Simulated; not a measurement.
# Si4Sr2Pd4, r2SCAN: a self-consistent calculation at fixed positions

Program: an electronic-structure code (development build), plane waves with its own PAW datasets. The cell is a slab in vacuum. It was generated, and needn't be a real material.

## Input

Lengths are in Å, energies in eV and positions fractional. Keys for the starting density, mixing and convergence are left out.

```yaml
crystal:
  lattice:
    - [5.779579, 0.0, 0.0]
    - [1.686979, -3.835453, 0.0]
    - [0.0, 0.0, 19.40562]
  atoms:
    - { symbol: Si, position: [0.285441, 0.397233, 0.022021] }
    - { symbol: Si, position: [0.627423, 0.21357, 0.22383] }
    - { symbol: Si, position: [0.817633, 0.543478, 0.064974] }
    - { symbol: Si, position: [0.200291, 0.332382, 0.256443] }
    - { symbol: Sr, position: [0.187972, 0.84544, 0.141911] }
    - { symbol: Sr, position: [0.567093, 0.66604, 0.32755] }
    - { symbol: Pd, position: [0.622682, 0.184866, 0.09608] }
    - { symbol: Pd, position: [0.950225, 0.040121, 0.289287] }
    - { symbol: Pd, position: [0.865126, 0.539681, 0.181573] }
    - { symbol: Pd, position: [0.115205, 0.346928, 0.394565] }
kpoints:
  mp_grid: { grid: [4, 5, 1], shift: [0.5, 0.0, 0.0] }
magnetization:
  spin_polarized: false
scf:
  occupations: { method: gaussian, width: 0.1283 }
  lower_state_search: "off"
hamiltonian:
  pseudopotentials: { kind: paw }
  xc: r2scan
basis:
  ecutwfc: 500
```

## Result

- Free energy: -37608.6593 eV per cell, -3760.8659 eV per atom (its zero depends on the PAW datasets)
- Energy extrapolated to zero smearing: -37608.6344 eV per cell
- Valence electrons: 108
- k-points at the start of the run: 10
- Spin: not polarised

Electrons near each atom are the smooth valence density's integral over a sphere (radii in Å: Si 1.40, Sr 1.40, Pd 1.40). The spheres may overlap, only waves up to 11 Å⁻¹ are summed, and the values aren't ionic charges.

| Atom | Electrons |
|---|---|
| Si 1 | 3.06 |
| Si 2 | 4.01 |
| Si 3 | 3.50 |
| Si 4 | 3.70 |
| Sr 5 | 8.25 |
| Sr 6 | 8.18 |
| Pd 7 | 17.65 |
| Pd 8 | 17.70 |
| Pd 9 | 17.77 |
| Pd 10 | 17.13 |

Long-wave Fourier components of the smooth valence density, as its integral over the cell times exp(-iG·r), in electrons:

| h k l | d, Å | Re | Im |
|---|---|---|---|
| 0 0 1 | 19.406 | 13.2 | -80.5 |
| 0 0 2 | 9.703 | -24.2 | -10.0 |
| 0 0 3 | 6.468 | 1.68 | -15.2 |
| 1 0 0 | 5.290 | 21.2 | 12.2 |
| 1 0 1 | 5.104 | -0.48 | -4.96 |
| 1 0 -1 | 5.104 | -24.7 | 34.9 |
| 0 0 4 | 4.851 | -21.3 | -6.89 |
| 1 0 2 | 4.645 | 2.73 | 2.16 |
| 1 0 -2 | 4.645 | -34.5 | -22.7 |
| 1 0 3 | 4.095 | -6.94 | 1.95 |
| 1 0 -3 | 4.095 | 6.28 | -17.2 |
| 1 1 0 | 3.952 | -2.35 | -2.27 |
| 0 0 5 | 3.881 | -5.42 | 8.29 |
| 1 1 1 | 3.873 | 2.75 | 11.0 |

This state isn't known to be the ground state.
